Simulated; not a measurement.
# V6W2, r2SCAN: a self-consistent calculation at fixed positions

Program: an electronic-structure code (development build), plane waves with its own PAW datasets. The cell is a known structure type with other elements put in, at an estimated volume. It was generated, and needn't be a real material.

## Input

Lengths are in Å, energies in eV and positions fractional. Keys for the starting density, mixing and convergence are left out.

```yaml
crystal:
  lattice:
    - [5.386707, 0.0, 0.0]
    - [-2.693353, 4.665029, 0.0]
    - [0.0, 0.0, 4.3027]
  atoms:
    - { symbol: V, position: [0.833, 0.666, 0.25] }
    - { symbol: V, position: [0.167, 0.833, 0.75] }
    - { symbol: V, position: [0.334, 0.167, 0.25] }
    - { symbol: V, position: [0.167, 0.334, 0.75] }
    - { symbol: V, position: [0.833, 0.167, 0.25] }
    - { symbol: V, position: [0.666, 0.833, 0.75] }
    - { symbol: W, position: [0.3333, 0.6667, 0.25] }
    - { symbol: W, position: [0.6666, 0.3333, 0.75] }
kpoints:
  mp_grid: { grid: [4, 4, 4], shift: [0.0, 0.0, 0.5] }
magnetization:
  spin_polarized: false
scf:
  occupations: { method: gaussian, width: 0.0689 }
  lower_state_search: "off"
hamiltonian:
  pseudopotentials: { kind: paw }
  xc: r2scan
basis:
  ecutwfc: 500
```

## Result

- Free energy: -38293.4532 eV per cell, -4786.6816 eV per atom (its zero depends on the PAW datasets)
- Energy extrapolated to zero smearing: -38293.4343 eV per cell
- Valence electrons: 106
- k-points at the start of the run: 14
- Spin: not polarised

Electrons near each atom are the smooth valence density's integral over a sphere (radii in Å: V 1.40, W 1.40). The spheres may overlap, only waves up to 11 Å⁻¹ are summed, and the values aren't ionic charges.

| Atom | Electrons |
|---|---|
| V 1 | 12.65 |
| V 2 | 12.65 |
| V 3 | 12.65 |
| V 4 | 12.65 |
| V 5 | 12.65 |
| V 6 | 12.65 |
| W 7 | 12.82 |
| W 8 | 12.82 |

Long-wave Fourier components of the smooth valence density, as its integral over the cell times exp(-iG·r), in electrons:

| h k l | d, Å | Re | Im |
|---|---|---|---|
| 0 1 0 | 4.665 | -0.10 | 0.00 |
| 1 -1 0 | 4.665 | -0.10 | 0.00 |
| 1 0 0 | 4.665 | -0.10 | 0.00 |
| 0 1 1 | 3.163 | -1.56 | 0.00 |
| 0 1 -1 | 3.163 | 1.56 | 0.00 |
| 1 0 1 | 3.163 | 1.56 | 0.00 |
| 1 0 -1 | 3.163 | -1.56 | 0.00 |
| 1 -1 1 | 3.163 | -1.56 | 0.00 |
| 1 -1 -1 | 3.163 | 1.56 | 0.00 |
| 1 -2 0 | 2.693 | -2.44 | 0.00 |
| 1 1 0 | 2.693 | -2.44 | 0.00 |
| 2 -1 0 | 2.693 | -2.44 | 0.01 |
| 0 2 0 | 2.333 | -25.4 | 0.00 |
| 2 -2 0 | 2.333 | -25.4 | 0.00 |

This state isn't known to be the ground state.
